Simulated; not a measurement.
# Li2PbCd, r2SCAN: a self-consistent calculation at fixed positions

Program: an electronic-structure code (development build), plane waves with its own PAW datasets. The cell is strained, with displaced atoms. It was generated, and needn't be a real material.

## Input

Lengths are in Å, energies in eV and positions fractional. Keys for the starting density, mixing and convergence are left out.

```yaml
crystal:
  lattice:
    - [0.025981, 3.37739, 3.369292]
    - [3.338837, 0.093351, 3.301922]
    - [3.388886, 3.360068, 0.043303]
  atoms:
    - { symbol: Li, position: [0.216102, 0.264711, 0.279331] }
    - { symbol: Pb, position: [0.026987, 0.950109, 0.988819] }
    - { symbol: Cd, position: [0.779167, 0.726783, 0.709968] }
    - { symbol: Li, position: [0.5135, 0.523352, 0.475305] }
kpoints:
  mp_grid: { grid: [5, 5, 5], shift: [0.5, 0.5, 0.0] }
magnetization:
  spin_polarized: false
scf:
  occupations: { method: fermi_dirac }
  lower_state_search: "off"
hamiltonian:
  pseudopotentials: { kind: paw }
  xc: r2scan
basis:
  ecutwfc: 500
```

## Result

- Free energy: -20600.2075 eV per cell, -5150.0519 eV per atom (its zero depends on the PAW datasets)
- Energy extrapolated to zero smearing: -20600.2011 eV per cell
- Valence electrons: 40
- k-points at the start of the run: 63
- Spin: not polarised

Electrons near each atom are the smooth valence density's integral over a sphere (radii in Å: Li 1.40, Pb 1.40, Cd 1.40). The spheres may overlap, only waves up to 11 Å⁻¹ are summed, and the values aren't ionic charges.

| Atom | Electrons |
|---|---|
| Li 1 | 2.75 |
| Pb 2 | 12.28 |
| Cd 3 | 18.88 |
| Li 4 | 2.62 |

Long-wave Fourier components of the smooth valence density, as its integral over the cell times exp(-iG·r), in electrons:

| h k l | d, Å | Re | Im |
|---|---|---|---|
| 1 1 1 | 3.906 | 10.7 | -10.9 |
| 1 0 0 | 3.866 | 10.5 | 11.8 |
| 0 0 1 | 3.838 | 3.08 | 13.3 |
| 0 1 0 | 3.762 | 4.32 | 16.3 |
| 0 1 1 | 3.350 | -5.45 | -1.88 |
| 1 0 1 | 3.320 | -6.05 | -1.73 |
| 1 1 0 | 3.312 | -6.16 | 1.04 |
| 1 1 2 | 2.386 | 18.5 | 6.29 |
| 2 1 1 | 2.385 | 19.9 | 0.58 |
| 1 0 -1 | 2.365 | 18.4 | -5.72 |
| 1 2 1 | 2.346 | 18.1 | 5.99 |
| 1 -1 0 | 2.332 | 18.2 | -5.43 |
| 0 1 -1 | 2.307 | 18.9 | -0.21 |
| 2 1 2 | 2.033 | 0.12 | 8.02 |

This state isn't known to be the ground state.
